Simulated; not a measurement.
# Ge4Ni5Yb2SeEu2O5, PBE: a self-consistent calculation at fixed positions

Program: an electronic-structure code (development build), plane waves with its own PAW datasets. The cell is a stack of two films. It was generated, and needn't be a real material.

## Input

Lengths are in Å, energies in eV and positions fractional. Keys for the starting density, mixing and convergence are left out.

```yaml
crystal:
  lattice:
    - [4.003673, -0.092334, 0.166495]
    - [1.835357, 6.862917, -0.033095]
    - [0.462142, -0.179107, 11.481154]
  atoms:
    - { symbol: Ge, position: [0.222673, 0.639326, 0.108026] }
    - { symbol: Ge, position: [0.445401, 0.209961, 0.364961] }
    - { symbol: Ge, position: [0.548207, 0.02518, 0.158651] }
    - { symbol: Ge, position: [0.737724, 0.615156, 0.438486] }
    - { symbol: Ni, position: [0.689576, 0.732677, 0.20578] }
    - { symbol: Ni, position: [0.908103, 0.31687, 0.479328] }
    - { symbol: Ni, position: [0.061871, 0.939938, 0.073828] }
    - { symbol: Ni, position: [0.236664, 0.50657, 0.350036] }
    - { symbol: Yb, position: [0.894911, 0.325142, 0.13768] }
    - { symbol: Yb, position: [0.112952, 0.92646, 0.397014] }
    - { symbol: Se, position: [0.31931, 0.200188, 0.633575] }
    - { symbol: Eu, position: [0.361233, 0.083373, 0.912608] }
    - { symbol: Eu, position: [0.030793, 0.711594, 0.758117] }
    - { symbol: Ni, position: [0.715299, 0.385949, 0.84089] }
    - { symbol: O, position: [0.639468, 0.523564, 0.685382] }
    - { symbol: O, position: [0.515725, 0.740006, 0.866939] }
    - { symbol: O, position: [0.964818, 0.844635, 0.594461] }
    - { symbol: O, position: [0.890222, 0.054507, 0.798158] }
    - { symbol: O, position: [0.212007, 0.399869, 0.830882] }
kpoints:
  mp_grid: { grid: [5, 3, 2], shift: [0.5, 0.5, 0.0] }
magnetization:
  spin_polarized: false
scf:
  occupations: { method: fermi_dirac }
  lower_state_search: "off"
hamiltonian:
  pseudopotentials: { kind: paw }
  xc: pbe
basis:
  ecutwfc: 420
```

## Result

- Free energy: -99795.2590 eV per cell, -5252.3821 eV per atom (its zero depends on the PAW datasets)
- Energy extrapolated to zero smearing: -99794.3333 eV per cell
- Valence electrons: 274
- k-points at the start of the run: 16
- Spin: not polarised

Electrons near each atom are the smooth valence density's integral over a sphere (radii in Å: Ge 1.40, Ni 1.38, Yb 1.40, Se 1.40, Eu 1.40, O 0.95). The spheres may overlap, only waves up to 11 Å⁻¹ are summed, and the values aren't ionic charges.

| Atom | Electrons |
|---|---|
| Ge 1 | 13.17 |
| Ge 2 | 13.37 |
| Ge 3 | 13.56 |
| Ge 4 | 13.20 |
| Ni 5 | 17.93 |
| Ni 6 | 17.77 |
| Ni 7 | 18.18 |
| Ni 8 | 18.05 |
| Yb 9 | 22.10 |
| Yb 10 | 22.11 |
| Se 11 | 14.59 |
| Eu 12 | 14.89 |
| Eu 13 | 14.84 |
| Ni 14 | 17.52 |
| O 15 | 5.45 |
| O 16 | 5.54 |
| O 17 | 5.50 |
| O 18 | 5.52 |
| O 19 | 5.58 |

Long-wave Fourier components of the smooth valence density, as its integral over the cell times exp(-iG·r), in electrons:

| h k l | d, Å | Re | Im |
|---|---|---|---|
| 0 0 1 | 11.448 | 0.79 | -33.3 |
| 0 1 0 | 6.901 | -3.14 | -9.49 |
| 0 1 -1 | 5.989 | 1.66 | 12.6 |
| 0 1 1 | 5.835 | 27.9 | 0.99 |
| 0 0 2 | 5.724 | -11.8 | 13.9 |
| 0 1 -2 | 4.471 | 10.4 | -1.60 |
| 0 1 2 | 4.343 | 24.8 | -28.2 |
| 1 0 0 | 3.881 | 28.6 | -3.51 |
| 0 0 3 | 3.816 | -42.7 | -57.0 |
| 1 1 0 | 3.788 | 3.08 | -15.6 |
| 1 0 1 | 3.776 | -11.2 | 0.57 |
| 1 1 1 | 3.672 | 5.45 | -2.24 |
| 1 0 -1 | 3.582 | -6.76 | 12.3 |
| 1 1 -1 | 3.525 | 10.9 | -8.29 |

This state isn't known to be the ground state.
